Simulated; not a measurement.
# La2O6Fe2, r2SCAN: a self-consistent calculation at fixed positions

Program: an electronic-structure code (development build), plane waves with its own PAW datasets. The cell is a known structure type with other elements put in, at an estimated volume. It was generated, and needn't be a real material.

## Input

Lengths are in Å, energies in eV and positions fractional. Keys for the starting density, mixing and convergence are left out.

```yaml
crystal:
  lattice:
    - [3.76224322, 3.76224322, 0.0]
    - [0.0, 3.76224322, 3.76224322]
    - [3.76224322, 0.0, 3.76224322]
  atoms:
    - { symbol: La, position: [0.25, 0.25, 0.25] }
    - { symbol: La, position: [0.75, 0.75, 0.75] }
    - { symbol: O, position: [0.25, 0.75, 0.25] }
    - { symbol: O, position: [0.75, 0.25, 0.75] }
    - { symbol: O, position: [0.25, 0.25, 0.75] }
    - { symbol: O, position: [0.75, 0.75, 0.25] }
    - { symbol: O, position: [0.25, 0.75, 0.75] }
    - { symbol: O, position: [0.75, 0.25, 0.25] }
    - { symbol: Fe, position: [0.0, 0.0, 0.0], spin: 4.0 }
    - { symbol: Fe, position: [0.5, 0.5, 0.5], spin: 4.0 }
kpoints:
  mp_grid: { grid: [4, 4, 4], shift: [0.0, 0.0, 0.0] }
magnetization:
  spin_polarized: true
scf:
  occupations: { method: cold, width: 0.2697 }
hamiltonian:
  pseudopotentials: { kind: paw }
  xc: r2scan
basis:
  ecutwfc: 500
```

## Result

- Free energy: -24923.3302 eV per cell, -2492.3330 eV per atom (its zero depends on the PAW datasets)
- Energy extrapolated to zero smearing: -24923.3409 eV per cell
- Valence electrons: 90
- k-points at the start of the run: 36 (the crystal's symmetry wasn't imposed)
- Spin: collinear
- Total spin moment of the cell: about 6.1 μB

Electrons near each atom are the smooth valence density's integral over a sphere (radii in Å: La 1.40, O 0.95, Fe 1.40). The spheres may overlap, only waves up to 11 Å⁻¹ are summed, and the values aren't ionic charges. The spin moments are the program's own, from other spheres that don't overlap.

| Atom | Electrons | Spin moment, μB |
|---|---|---|
| La 1 | 8.17 | 0.00 |
| La 2 | 8.17 | 0.00 |
| O 3 | 5.82 | 0.10 |
| O 4 | 5.82 | 0.10 |
| O 5 | 5.82 | 0.10 |
| O 6 | 5.82 | 0.10 |
| O 7 | 5.82 | 0.10 |
| O 8 | 5.82 | 0.10 |
| Fe 9 | 17.40 | 1.39 |
| Fe 10 | 17.19 | 3.54 |

Long-wave Fourier components of the smooth valence density, as the integral over the cell of the density times exp(-iG·r), in electrons:

| h k l | d, Å | Re | Im |
|---|---|---|---|
| 0 0 1 | 4.344 | 0.10 | 0.00 |
| 0 1 0 | 4.344 | 0.09 | 0.00 |
| 1 0 0 | 4.344 | 0.09 | 0.00 |
| 1 1 1 | 4.344 | 0.09 | 0.00 |
| 0 1 1 | 3.762 | 24.2 | 0.00 |
| 1 0 1 | 3.762 | 24.2 | 0.00 |
| 1 1 0 | 3.762 | 24.2 | 0.00 |
| 0 1 -1 | 2.660 | 19.1 | 0.00 |
| 1 0 -1 | 2.660 | 19.1 | 0.00 |
| 1 1 2 | 2.660 | 19.1 | 0.00 |
| 1 2 1 | 2.660 | 19.0 | 0.00 |
| 1 -1 0 | 2.660 | 19.0 | 0.00 |
| 2 1 1 | 2.660 | 19.0 | 0.00 |
| 0 1 2 | 2.269 | 0.10 | 0.00 |

This state isn't known to be the ground state.
